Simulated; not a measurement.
# Ba2Sb4, r2SCAN: a self-consistent calculation at fixed positions

Program: an electronic-structure code (development build), plane waves with its own PAW datasets. The cell is strained, with displaced atoms. It was generated, and needn't be a real material.

## Input

Lengths are in Å, energies in eV and positions fractional. Keys for the starting density, mixing and convergence are left out.

```yaml
crystal:
  lattice:
    - [5.221935, -0.013648, -0.006071]
    - [-0.011486, 4.455427, 0.005382]
    - [-1.916467, 0.016395, 9.252801]
  atoms:
    - { symbol: Ba, position: [0.43023, 0.238766, 0.280425] }
    - { symbol: Ba, position: [0.569487, 0.761367, 0.714183] }
    - { symbol: Sb, position: [0.814598, 0.268828, 0.017683] }
    - { symbol: Sb, position: [0.161747, 0.754247, 0.967406] }
    - { symbol: Sb, position: [0.028544, 0.259934, 0.61433] }
    - { symbol: Sb, position: [0.959618, 0.750849, 0.390442] }
kpoints:
  mp_grid: { grid: [4, 4, 2], shift: [0.5, 0.0, 0.5] }
magnetization:
  spin_polarized: false
scf:
  occupations: { method: fermi_dirac, width: 0.011 }
  lower_state_search: "off"
hamiltonian:
  pseudopotentials: { kind: paw }
  xc: r2scan
basis:
  ecutwfc: 500
```

## Result

- Free energy: -37930.6586 eV per cell, -6321.7764 eV per atom (its zero depends on the PAW datasets)
- Energy extrapolated to zero smearing: -37930.6586 eV per cell
- Valence electrons: 80
- k-points at the start of the run: 16
- Spin: not polarised

Electrons near each atom are the smooth valence density's integral over a sphere (radii in Å: Ba 1.40, Sb 1.40). The spheres may overlap, only waves up to 11 Å⁻¹ are summed, and the values aren't ionic charges.

| Atom | Electrons |
|---|---|
| Ba 1 | 7.35 |
| Ba 2 | 7.37 |
| Sb 3 | 13.06 |
| Sb 4 | 13.05 |
| Sb 5 | 13.07 |
| Sb 6 | 13.07 |

Long-wave Fourier components of the smooth valence density, as the integral over the cell of the density times exp(-iG·r), in electrons:

| h k l | d, Å | Re | Im |
|---|---|---|---|
| 0 0 1 | 9.251 | 2.70 | 1.57 |
| 1 0 0 | 5.112 | 23.3 | 1.73 |
| 1 0 -1 | 4.919 | -6.00 | -1.00 |
| 0 0 2 | 4.625 | 14.9 | 1.58 |
| 0 1 0 | 4.455 | -0.88 | 0.11 |
| 1 0 1 | 4.132 | -2.77 | 1.23 |
| 0 1 1 | 4.018 | -0.02 | -0.78 |
| 0 1 -1 | 4.010 | -1.35 | -0.21 |
| 1 0 -2 | 3.842 | 17.8 | 0.23 |
| 1 -1 0 | 3.366 | -11.0 | -2.34 |
| 1 1 0 | 3.351 | 8.22 | 0.01 |
| 1 -1 -1 | 3.312 | -2.37 | -1.15 |
| 1 1 -1 | 3.293 | 3.53 | -0.86 |
| 0 1 2 | 3.213 | -22.8 | 1.14 |

This state isn't known to be the ground state.
